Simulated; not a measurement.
# I2CrAg, a composed functional: a self-consistent calculation at fixed positions

Program: an electronic-structure code (development build), plane waves with its own PAW datasets. The cell is a known structure type with other elements put in, at an estimated volume. It was generated, and needn't be a real material.

## Input

Lengths are in Å, energies in eV and positions fractional. Keys for the starting density, mixing and convergence are left out.

```yaml
crystal:
  lattice:
    - [4.11572, 0.0, 0.0]
    - [-2.05786, 3.564318, 0.0]
    - [-2.05786, 1.188106, 7.887251]
  atoms:
    - { symbol: I, position: [0.14, 0.86, 0.42] }
    - { symbol: Cr, position: [0.73, 0.27, 0.19] }
    - { symbol: Ag, position: [0.27, 0.73, 0.81] }
    - { symbol: I, position: [0.0, 0.0, 0.0] }
kpoints:
  mp_grid: { grid: [5, 5, 3], shift: [0.0, 0.0, 0.5] }
magnetization:
  spin_polarized: false
scf:
  occupations: { method: fermi_dirac }
  lower_state_search: "off"
hamiltonian:
  pseudopotentials: { kind: paw }
  xc: { exchange: { pbe: 0.13, rpbe: 0.87 }, correlation: pbe }
basis:
  ecutwfc: 420
```

## Result

- Free energy: -26017.6075 eV per cell, -6504.4019 eV per atom (its zero depends on the PAW datasets)
- Energy extrapolated to zero smearing: -26017.4524 eV per cell
- Valence electrons: 67
- k-points at the start of the run: 24
- Spin: not polarised

Electrons near each atom are the smooth valence density's integral over a sphere (radii in Å: I 1.40, Cr 1.40, Ag 1.40). The spheres may overlap, only waves up to 11 Å⁻¹ are summed, and the values aren't ionic charges.

| Atom | Electrons |
|---|---|
| I 1 | 15.07 |
| Cr 2 | 12.97 |
| Ag 3 | 17.99 |
| I 4 | 15.18 |

Long-wave Fourier components of the smooth valence density, as its integral over the cell times exp(-iG·r), in electrons:

| h k l | d, Å | Re | Im |
|---|---|---|---|
| 0 0 1 | 7.887 | 13.2 | -3.13 |
| 0 0 2 | 3.944 | 0.15 | 13.1 |
| 0 1 0 | 3.525 | 15.6 | 12.5 |
| 1 0 0 | 3.525 | 15.6 | -12.5 |
| 1 -1 -1 | 3.525 | 15.6 | 12.5 |
| 0 1 1 | 3.413 | -14.1 | -10.1 |
| 1 0 -1 | 3.413 | -14.1 | 10.1 |
| 1 -1 0 | 3.413 | -14.1 | -10.1 |
| 0 1 -1 | 3.053 | 20.2 | -2.19 |
| 1 0 1 | 3.053 | 20.2 | 2.19 |
| 1 -1 -2 | 3.053 | 20.2 | -2.19 |
| 0 1 2 | 2.847 | -5.87 | 6.61 |
| 1 0 -2 | 2.847 | -5.87 | -6.61 |
| 1 -1 1 | 2.847 | -5.87 | 6.61 |

This state isn't known to be the ground state.
